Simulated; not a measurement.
# B2YBi3, a composed functional: a self-consistent calculation at fixed positions

Program: an electronic-structure code (development build), plane waves with its own PAW datasets. The cell is a known structure type with other elements put in, then strained and with its atoms displaced. It was generated, and needn't be a real material.

## Input

Lengths are in Å, energies in eV and positions fractional. Keys for the starting density, mixing and convergence are left out.

```yaml
crystal:
  lattice:
    - [3.22569, 5.606089, -5.0e-05]
    - [-3.364138, 5.686022, 0.033946]
    - [-0.018528, 0.010666, 3.554938]
  atoms:
    - { symbol: B, position: [0.33255, 0.331077, 0.997999] }
    - { symbol: B, position: [0.668205, 0.665962, 0.995933] }
    - { symbol: "Y", position: [0.998923, 0.011012, 0.001574] }
    - { symbol: Bi, position: [0.496963, 0.494833, 0.490544] }
    - { symbol: Bi, position: [0.514885, 0.987688, 0.504852] }
    - { symbol: Bi, position: [0.001625, 0.497454, 0.495538] }
kpoints:
  mp_grid: { grid: [2, 2, 4], shift: [0, 0, 0] }
magnetization:
  spin_polarized: false
scf:
  occupations: { method: fermi_dirac }
hamiltonian:
  pseudopotentials: { kind: paw }
  xc: { exchange: pbesol, correlation: pbesol, exx: { coeff: 0.372 } }
basis:
  ecutwfc: 420
```

## Result

The hybrid ran on the mesh above. Its free energy and density were then corrected to a 3×3×5 mesh, by adding the change that a PBEsol run showed between the two meshes.

- Free energy: -41044.3379 eV per cell, -6840.7230 eV per atom (its zero depends on the PAW datasets)
- Valence electrons: 62
- k-points at the start of the run: 12
- Spin: not polarised

Electrons near each atom are the smooth valence density's integral over a sphere (radii in Å: B 1.15, Y 1.40, Bi 1.40). The spheres may overlap, only waves up to 11 Å⁻¹ are summed, and the values aren't ionic charges.

| Atom | Electrons |
|---|---|
| B 1 | 2.49 |
| B 2 | 2.50 |
| Y 3 | 8.64 |
| Bi 4 | 12.89 |
| Bi 5 | 12.87 |
| Bi 6 | 12.90 |

Long-wave Fourier components of the smooth valence density, as its integral over the cell times exp(-iG·r), in electrons:

| h k l | d, Å | Re | Im |
|---|---|---|---|
| 0 1 0 | 5.751 | -6.24 | -0.27 |
| 1 1 0 | 5.645 | -6.26 | 0.21 |
| 1 0 0 | 5.631 | -6.11 | 0.85 |
| 0 0 1 | 3.555 | -18.4 | -0.52 |
| 1 2 0 | 3.302 | 0.15 | -1.78 |
| 1 -1 0 | 3.294 | 0.25 | 2.00 |
| 2 1 0 | 3.234 | 0.03 | -1.78 |
| 0 1 1 | 3.040 | 11.6 | 0.26 |
| 1 1 1 | 3.016 | 11.6 | -1.39 |
| 1 0 -1 | 3.014 | 11.6 | -0.40 |
| 0 1 -1 | 3.008 | 11.6 | -1.45 |
| 1 1 -1 | 3.000 | 11.5 | -0.26 |
| 1 0 1 | 2.998 | 11.4 | -0.53 |
| 0 2 0 | 2.876 | 26.1 | 1.16 |

This state isn't known to be the ground state.
